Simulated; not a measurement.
# F12Cd2Pt2, r2SCAN: a self-consistent calculation at fixed positions

Program: an electronic-structure code (development build), plane waves with its own PAW datasets. The cell is a known structure type with other elements put in, at an estimated volume. It was generated, and needn't be a real material.

## Input

Lengths are in Å, energies in eV and positions fractional. Keys for the starting density, mixing and convergence are left out.

```yaml
crystal:
  lattice:
    - [2.518601, 4.453604, 0.0]
    - [-5.126298, 0.0, 0.0]
    - [-2.449082, -1.429972, 9.550976]
  atoms:
    - { symbol: F, position: [0.3632, 0.2519, 0.1264] }
    - { symbol: F, position: [0.6368, 0.7481, 0.8736] }
    - { symbol: Cd, position: [0.0, 0.0, 0.0] }
    - { symbol: Cd, position: [0.5, 0.5, 0.5] }
    - { symbol: F, position: [0.7091, 0.9583, 0.1262] }
    - { symbol: F, position: [0.2909, 0.0417, 0.8738] }
    - { symbol: F, position: [0.4627, 0.8554, 0.3741] }
    - { symbol: F, position: [0.5373, 0.1446, 0.6259] }
    - { symbol: F, position: [0.999, 0.5848, 0.1287] }
    - { symbol: F, position: [0.001, 0.4152, 0.8713] }
    - { symbol: F, position: [0.0893, 0.196, 0.3709] }
    - { symbol: F, position: [0.9107, 0.804, 0.6291] }
    - { symbol: F, position: [0.7561, 0.4943, 0.3735] }
    - { symbol: F, position: [0.2439, 0.5057, 0.6265] }
    - { symbol: Pt, position: [0.7305, 0.2236, 0.25] }
    - { symbol: Pt, position: [0.2695, 0.7764, 0.75] }
kpoints:
  mp_grid: { grid: [4, 4, 2], shift: [0.0, 0.0, 0.0] }
magnetization:
  spin_polarized: false
scf:
  occupations: { method: cold, width: 0.0221 }
  lower_state_search: "off"
hamiltonian:
  pseudopotentials: { kind: paw }
  xc: r2scan
basis:
  ecutwfc: 500
```

## Result

- Free energy: -51321.1375 eV per cell, -3207.5711 eV per atom (its zero depends on the PAW datasets)
- Energy extrapolated to zero smearing: -51321.1375 eV per cell
- Valence electrons: 160
- k-points at the start of the run: 20
- Spin: not polarised

Electrons near each atom are the smooth valence density's integral over a sphere (radii in Å: F 0.96, Cd 1.40, Pt 1.40). The spheres may overlap, only waves up to 11 Å⁻¹ are summed, and the values aren't ionic charges.

| Atom | Electrons |
|---|---|
| F 1 | 6.74 |
| F 2 | 6.74 |
| Cd 3 | 19.05 |
| Cd 4 | 19.06 |
| F 5 | 6.73 |
| F 6 | 6.73 |
| F 7 | 6.74 |
| F 8 | 6.74 |
| F 9 | 6.71 |
| F 10 | 6.71 |
| F 11 | 6.71 |
| F 12 | 6.71 |
| F 13 | 6.74 |
| F 14 | 6.74 |
| Pt 15 | 17.05 |
| Pt 16 | 17.05 |

Long-wave Fourier components of the smooth valence density, as the integral over the cell of the density times exp(-iG·r), in electrons:

| h k l | d, Å | Re | Im |
|---|---|---|---|
| 0 0 2 | 4.776 | 2.89 | 0.00 |
| 0 1 0 | 4.413 | 4.97 | 0.00 |
| 1 0 0 | 4.404 | -3.22 | 0.00 |
| 1 -1 -1 | 4.364 | -1.86 | 0.00 |
| 0 1 1 | 4.253 | 3.10 | 0.00 |
| 1 0 -1 | 4.246 | 3.08 | 0.00 |
| 1 -1 0 | 4.241 | 3.25 | 0.00 |
| 0 1 -1 | 3.798 | 60.1 | 0.00 |
| 1 0 1 | 3.792 | 60.5 | 0.00 |
| 1 -1 -2 | 3.744 | 59.7 | 0.00 |
| 1 -1 1 | 3.522 | 1.90 | 0.00 |
| 0 1 2 | 3.510 | -4.21 | 0.00 |
| 1 0 -2 | 3.507 | 2.37 | 0.00 |
| 0 0 3 | 3.184 | 0.03 | 0.00 |

This state isn't known to be the ground state.
